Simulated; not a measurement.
# Cr2Hf, a composed functional: a self-consistent calculation at fixed positions

Program: an electronic-structure code (development build), plane waves with its own PAW datasets. The cell is a crystal's, with a point defect. It was generated, and needn't be a real material.

## Input

Lengths are in Å, energies in eV and positions fractional. Keys for the starting density, mixing and convergence are left out.

```yaml
crystal:
  lattice:
    - [3.237968, 0.006742, -3.229399]
    - [0.012504, 3.217256, 0.005762]
    - [3.222541, 0.018265, 3.213972]
  atoms:
    - { symbol: Cr, position: [0.008787, 0.50459, 0.488523], spin: 3.0 }
    - { symbol: Cr, position: [0.476893, 0.50272, 0.985274], spin: -3.0 }
    - { symbol: Hf, position: [0.011692, 0.027416, 0.004118], spin: 0.0 }
kpoints:
  mp_grid: { grid: [4, 6, 4], shift: [0, 0, 0] }
magnetization:
  spin_polarized: true
scf:
  occupations: { method: fermi_dirac }
hamiltonian:
  pseudopotentials: { kind: paw }
  xc: { preset: r2scan0, exx: 0.267 }
basis:
  ecutwfc: 500
```

## Result

- Free energy: -22487.1469 eV per cell, -7495.7156 eV per atom (its zero depends on the PAW datasets)
- Energy extrapolated to zero smearing: -22487.1397 eV per cell
- Valence electrons: 54
- k-points at the start of the run: 52
- Spin: collinear
- Total spin moment of the cell: about 0.1 μB

Electrons near each atom are the smooth valence density's integral over a sphere (radii in Å: Cr 1.40, Hf 1.40). The spheres may overlap, only waves up to 11 Å⁻¹ are summed, and the values aren't ionic charges. The spin moments are the program's own, from other spheres that don't overlap.

| Atom | Electrons | Spin moment, μB |
|---|---|---|
| Cr 1 | 13.12 | 3.80 |
| Cr 2 | 13.13 | -3.72 |
| Hf 3 | 24.06 | 0.04 |

Long-wave Fourier components of the smooth valence density, as its integral over the cell times exp(-iG·r), in electrons:

| h k l | d, Å | Re | Im |
|---|---|---|---|
| 1 0 0 | 4.573 | 21.4 | -3.91 |
| 0 0 1 | 4.551 | 21.3 | -0.33 |
| 1 0 1 | 3.230 | -1.22 | -4.30 |
| 1 0 -1 | 3.222 | -1.34 | -0.17 |
| 0 1 0 | 3.217 | -1.79 | -2.65 |
| 0 1 1 | 2.637 | 15.3 | -3.37 |
| 1 1 0 | 2.635 | 15.1 | -2.00 |
| 1 -1 0 | 2.628 | 15.4 | 3.17 |
| 0 1 -1 | 2.617 | 15.4 | -2.22 |
| 1 1 1 | 2.288 | 28.5 | -2.17 |
| 2 0 0 | 2.287 | 28.8 | -0.72 |
| 1 -1 -1 | 2.281 | 28.9 | 1.51 |
| 0 0 2 | 2.276 | 29.0 | 1.76 |
| 1 1 -1 | 2.272 | 28.6 | -3.93 |

This state isn't known to be the ground state.
